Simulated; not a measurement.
# B4Pd4Ir4, r2SCAN: a self-consistent calculation at fixed positions

Program: an electronic-structure code (development build), plane waves with its own PAW datasets. The cell is strained, with displaced atoms. It was generated, and needn't be a real material.

## Input

Lengths are in Å, energies in eV and positions fractional. Keys for the starting density, mixing and convergence are left out.

```yaml
crystal:
  lattice:
    - [-0.087141, 4.417942, 3.380994]
    - [0.270725, -4.364166, 3.309755]
    - [5.015696, -0.233566, -3.204921]
  atoms:
    - { symbol: B, position: [0.708793, 0.302986, 0.983402] }
    - { symbol: B, position: [0.384931, 0.747322, 0.04007] }
    - { symbol: B, position: [0.52161, 0.618483, 0.54687] }
    - { symbol: B, position: [0.044653, 0.980841, 0.439361] }
    - { symbol: Pd, position: [0.871394, 0.526963, 0.745516] }
    - { symbol: Pd, position: [0.808792, 0.151524, 0.303542] }
    - { symbol: Pd, position: [0.886816, 0.038881, 0.767608] }
    - { symbol: Pd, position: [0.329545, 0.111531, 0.253641] }
    - { symbol: Ir, position: [0.630809, 0.566648, 0.26847] }
    - { symbol: Ir, position: [0.357781, 0.383625, 0.706382] }
    - { symbol: Ir, position: [0.155468, 0.600862, 0.219992] }
    - { symbol: Ir, position: [0.367748, 0.917456, 0.747241] }
kpoints:
  mp_grid: { grid: [4, 4, 4], shift: [0.0, 0.5, 0.0] }
magnetization:
  spin_polarized: false
scf:
  occupations: { method: gaussian, width: 0.0494 }
  lower_state_search: "off"
hamiltonian:
  pseudopotentials: { kind: paw }
  xc: r2scan
basis:
  ecutwfc: 500
```

## Result

- Free energy: -76364.9773 eV per cell, -6363.7481 eV per atom (its zero depends on the PAW datasets)
- Energy extrapolated to zero smearing: -76364.9732 eV per cell
- Valence electrons: 152
- k-points at the start of the run: 32
- Spin: not polarised

Electrons near each atom are the smooth valence density's integral over a sphere (radii in Å: B 1.15, Pd 1.40, Ir 1.40). The spheres may overlap, only waves up to 11 Å⁻¹ are summed, and the values aren't ionic charges.

| Atom | Electrons |
|---|---|
| B 1 | 3.13 |
| B 2 | 3.11 |
| B 3 | 3.55 |
| B 4 | 3.24 |
| Pd 5 | 17.63 |
| Pd 6 | 17.80 |
| Pd 7 | 17.41 |
| Pd 8 | 17.60 |
| Ir 9 | 16.45 |
| Ir 10 | 16.38 |
| Ir 11 | 16.31 |
| Ir 12 | 16.27 |

Long-wave Fourier components of the smooth valence density, as its integral over the cell times exp(-iG·r), in electrons:

| h k l | d, Å | Re | Im |
|---|---|---|---|
| 0 0 1 | 5.089 | -6.98 | 0.12 |
| 0 1 0 | 4.864 | -1.97 | -9.90 |
| 1 0 -1 | 4.755 | 4.74 | -9.82 |
| 1 0 0 | 4.735 | -1.63 | -0.10 |
| 0 1 -1 | 4.507 | 3.91 | 1.67 |
| 1 -1 0 | 4.380 | -4.05 | -4.12 |
| 1 -1 -1 | 3.462 | -6.48 | -5.39 |
| 1 1 -1 | 3.341 | -3.03 | 6.62 |
| 1 -1 1 | 3.193 | -8.26 | 3.10 |
| 0 1 1 | 2.981 | -4.20 | 6.37 |
| 1 0 -2 | 2.874 | 13.9 | -4.83 |
| 1 1 0 | 2.868 | 6.44 | -4.34 |
| 1 0 1 | 2.861 | -0.76 | 3.92 |
| 0 1 -2 | 2.738 | -6.02 | -5.08 |

This state isn't known to be the ground state.
